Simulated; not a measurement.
# GeS4CaY2, a composed functional: a self-consistent calculation at fixed positions

Program: an electronic-structure code (development build), plane waves with its own PAW datasets. The cell is a known structure type with other elements put in, then strained and with its atoms displaced. It was generated, and needn't be a real material.

## Input

Lengths are in Å, energies in eV and positions fractional. Keys for the starting density, mixing and convergence are left out.

```yaml
crystal:
  lattice:
    - [-3.242192, 3.375495, 4.142717]
    - [3.239664, -3.395007, 4.157051]
    - [3.332437, 3.485252, -4.159185]
  atoms:
    - { symbol: Ge, position: [0.496464, 0.492502, 0.991506] }
    - { symbol: S, position: [0.133256, 0.528762, 0.995135] }
    - { symbol: S, position: [0.466537, 0.479468, 0.614176] }
    - { symbol: S, position: [0.520664, 0.117595, 0.986206] }
    - { symbol: S, position: [0.84619, 0.847059, 0.380178] }
    - { symbol: Ca, position: [0.006059, 0.015182, 0.013487] }
    - { symbol: "Y", position: [0.745404, 0.246431, 0.498089] }
    - { symbol: "Y", position: [0.250764, 0.750051, 0.500642] }
kpoints:
  mp_grid: { grid: [4, 4, 4], shift: [0.5, 0.5, 0.0] }
magnetization:
  spin_polarized: false
scf:
  occupations: { method: fermi_dirac }
  lower_state_search: "off"
hamiltonian:
  pseudopotentials: { kind: paw }
  xc: { exchange: { pbe: 0.55, slater: 0.45 }, correlation: pbesol }
basis:
  ecutwfc: 420
```

## Result

- Free energy: -17158.3239 eV per cell, -2144.7905 eV per atom (its zero depends on the PAW datasets)
- Energy extrapolated to zero smearing: -17158.2450 eV per cell
- Valence electrons: 70
- k-points at the start of the run: 32
- Spin: not polarised

Electrons near each atom are the smooth valence density's integral over a sphere (radii in Å: Ge 1.40, S 1.32, Ca 1.40, Y 1.40). The spheres may overlap, only waves up to 11 Å⁻¹ are summed, and the values aren't ionic charges.

| Atom | Electrons |
|---|---|
| Ge 1 | 13.17 |
| S 2 | 5.45 |
| S 3 | 5.51 |
| S 4 | 5.47 |
| S 5 | 5.48 |
| Ca 6 | 8.32 |
| Y 7 | 9.10 |
| Y 8 | 9.18 |

Long-wave Fourier components of the smooth valence density, as its integral over the cell times exp(-iG·r), in electrons:

| h k l | d, Å | Re | Im |
|---|---|---|---|
| 0 1 -1 | 5.299 | -7.13 | 0.06 |
| 1 0 0 | 5.275 | -7.91 | -0.58 |
| 1 0 -1 | 5.153 | -7.36 | 0.94 |
| 0 1 0 | 5.150 | -7.13 | -0.39 |
| 0 0 1 | 4.810 | 5.67 | 0.33 |
| 1 -1 0 | 4.682 | 5.16 | 0.68 |
| 1 1 -1 | 4.150 | -3.93 | -0.87 |
| 1 -1 1 | 3.429 | 18.5 | -0.33 |
| 1 -1 -1 | 3.285 | 18.2 | 0.32 |
| 1 1 -2 | 3.148 | 26.0 | 9.08 |
| 1 1 0 | 3.136 | 24.9 | 8.45 |
| 0 2 -1 | 3.110 | 26.4 | -8.85 |
| 2 0 -1 | 3.101 | 26.4 | -8.73 |
| 0 1 -2 | 2.887 | -2.86 | -4.20 |

This state isn't known to be the ground state.
